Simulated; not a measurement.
# Cr4W2As, PBE: a self-consistent calculation at fixed positions

Program: an electronic-structure code (development build), plane waves with its own PAW datasets. The cell is a crystal's, with a point defect. It was generated, and needn't be a real material.

## Input

Lengths are in Å, energies in eV and positions fractional. Keys for the starting density, mixing and convergence are left out.

```yaml
crystal:
  lattice:
    - [-2.852491, -0.010993, 2.775183]
    - [2.81543, 0.078426, 2.738122]
    - [0.089419, 5.694185, 0.067433]
  atoms:
    - { symbol: Cr, position: [0.004244, 0.498728, 0.252179] }
    - { symbol: Cr, position: [0.487817, 0.006436, 0.748076] }
    - { symbol: Cr, position: [0.005639, 0.497947, 0.752613] }
    - { symbol: Cr, position: [0.497216, 0.992824, 0.245114] }
    - { symbol: W, position: [0.002972, 0.994532, 2.2e-05] }
    - { symbol: W, position: [0.499051, 0.504009, 0.502363] }
    - { symbol: As, position: [0.486702, 0.4258, 0.979378] }
kpoints:
  mp_grid: { grid: [5, 5, 3], shift: [0.5, 0.5, 0.0] }
magnetization:
  spin_polarized: false
scf:
  occupations: { method: fermi_dirac, width: 0.0668 }
  lower_state_search: "off"
hamiltonian:
  pseudopotentials: { kind: paw }
  xc: pbe
basis:
  ecutwfc: 420
```

## Result

- Free energy: -39129.7534 eV per cell, -5589.9648 eV per atom (its zero depends on the PAW datasets)
- Energy extrapolated to zero smearing: -39129.6819 eV per cell
- Valence electrons: 99
- k-points at the start of the run: 38
- Spin: not polarised

Electrons near each atom are the smooth valence density's integral over a sphere (radii in Å: Cr 1.40, W 1.40, As 1.40). The spheres may overlap, only waves up to 11 Å⁻¹ are summed, and the values aren't ionic charges.

| Atom | Electrons |
|---|---|
| Cr 1 | 14.20 |
| Cr 2 | 14.51 |
| Cr 3 | 14.40 |
| Cr 4 | 14.36 |
| W 5 | 13.32 |
| W 6 | 13.15 |
| As 7 | 15.26 |

Long-wave Fourier components of the smooth valence density, as its integral over the cell times exp(-iG·r), in electrons:

| h k l | d, Å | Re | Im |
|---|---|---|---|
| 0 0 1 | 5.691 | 13.2 | 1.89 |
| 1 0 0 | 3.978 | -11.5 | -2.96 |
| 0 1 0 | 3.924 | -10.3 | -4.87 |
| 0 1 1 | 3.291 | 8.57 | -6.03 |
| 1 0 -1 | 3.268 | 4.72 | 0.47 |
| 1 0 1 | 3.253 | 6.27 | -2.45 |
| 0 1 -1 | 3.172 | 5.09 | -3.25 |
| 0 0 2 | 2.845 | -13.1 | 2.06 |
| 1 -1 0 | 2.833 | -13.5 | -3.86 |
| 1 1 0 | 2.756 | -14.1 | 4.48 |
| 1 -1 -1 | 2.569 | 6.47 | -5.06 |
| 1 -1 1 | 2.504 | 9.31 | -2.59 |
| 1 1 1 | 2.504 | 6.31 | 5.78 |
| 1 1 -1 | 2.457 | 7.87 | 3.68 |

This state isn't known to be the ground state.
